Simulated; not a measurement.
# F4Pt2K2Na4, RPBE: a self-consistent calculation at fixed positions

Program: an electronic-structure code (development build), plane waves with its own PAW datasets. The cell is a known structure type with other elements put in, at an estimated volume. It was generated, and needn't be a real material.

## Input

Lengths are in Å, energies in eV and positions fractional. Keys for the starting density, mixing and convergence are left out.

```yaml
crystal:
  lattice:
    - [10.424098, 0.0, 0.0]
    - [0.0, 5.561687, 0.0]
    - [0.0, 0.0, 4.065561]
  atoms:
    - { symbol: F, position: [0.1442, 0.753, 0.0] }
    - { symbol: F, position: [0.8558, 0.247, 0.0] }
    - { symbol: F, position: [0.6442, 0.747, 0.5] }
    - { symbol: F, position: [0.3558, 0.253, 0.5] }
    - { symbol: Pt, position: [0.0, 0.0, 0.0] }
    - { symbol: Pt, position: [0.5, 0.5, 0.5] }
    - { symbol: K, position: [0.0, 0.5, 0.5] }
    - { symbol: K, position: [0.5, 0.0, 0.0] }
    - { symbol: Na, position: [0.2648, 0.3996, 0.0] }
    - { symbol: Na, position: [0.7352, 0.6004, 0.0] }
    - { symbol: Na, position: [0.7648, 0.1004, 0.5] }
    - { symbol: Na, position: [0.2352, 0.8996, 0.5] }
kpoints:
  mp_grid: { grid: [2, 3, 5], shift: [0.0, 0.5, 0.5] }
magnetization:
  spin_polarized: false
scf:
  occupations: { method: methfessel_paxton, width: 0.0344 }
  lower_state_search: "off"
hamiltonian:
  pseudopotentials: { kind: paw }
  xc: rpbe
basis:
  ecutwfc: 420
```

## Result

- Free energy: -37359.0704 eV per cell, -3113.2559 eV per atom (its zero depends on the PAW datasets)
- Energy extrapolated to zero smearing: -37359.0695 eV per cell
- Valence electrons: 118
- k-points at the start of the run: 12
- Spin: not polarised

Electrons near each atom are the smooth valence density's integral over a sphere (radii in Å: F 0.96, Pt 1.40, K 1.40, Na 1.40). The spheres may overlap, only waves up to 11 Å⁻¹ are summed, and the values aren't ionic charges.

| Atom | Electrons |
|---|---|
| F 1 | 6.72 |
| F 2 | 6.72 |
| F 3 | 6.72 |
| F 4 | 6.72 |
| Pt 5 | 16.99 |
| Pt 6 | 16.99 |
| K 7 | 7.86 |
| K 8 | 7.86 |
| Na 9 | 8.30 |
| Na 10 | 8.30 |
| Na 11 | 8.30 |
| Na 12 | 8.30 |

Long-wave Fourier components of the smooth valence density, as its integral over the cell times exp(-iG·r), in electrons:

| h k l | d, Å | Re | Im |
|---|---|---|---|
| 2 0 0 | 5.212 | 7.54 | 0.00 |
| 1 1 0 | 4.907 | 18.7 | 0.00 |
| 1 -1 0 | 4.907 | 18.7 | 0.00 |
| 2 1 0 | 3.803 | 26.1 | 0.00 |
| 2 -1 0 | 3.803 | -26.1 | 0.00 |
| 1 0 1 | 3.788 | 26.1 | 0.00 |
| 1 0 -1 | 3.788 | 26.1 | 0.00 |
| 0 1 1 | 3.282 | 12.3 | 0.00 |
| 0 1 -1 | 3.282 | 12.3 | 0.00 |
| 1 1 1 | 3.131 | 1.65 | 0.00 |
| 1 1 -1 | 3.131 | 1.65 | 0.00 |
| 1 -1 1 | 3.131 | -1.65 | 0.00 |
| 1 -1 -1 | 3.131 | -1.65 | 0.00 |
| 3 1 0 | 2.947 | 5.30 | 0.00 |

This state isn't known to be the ground state.
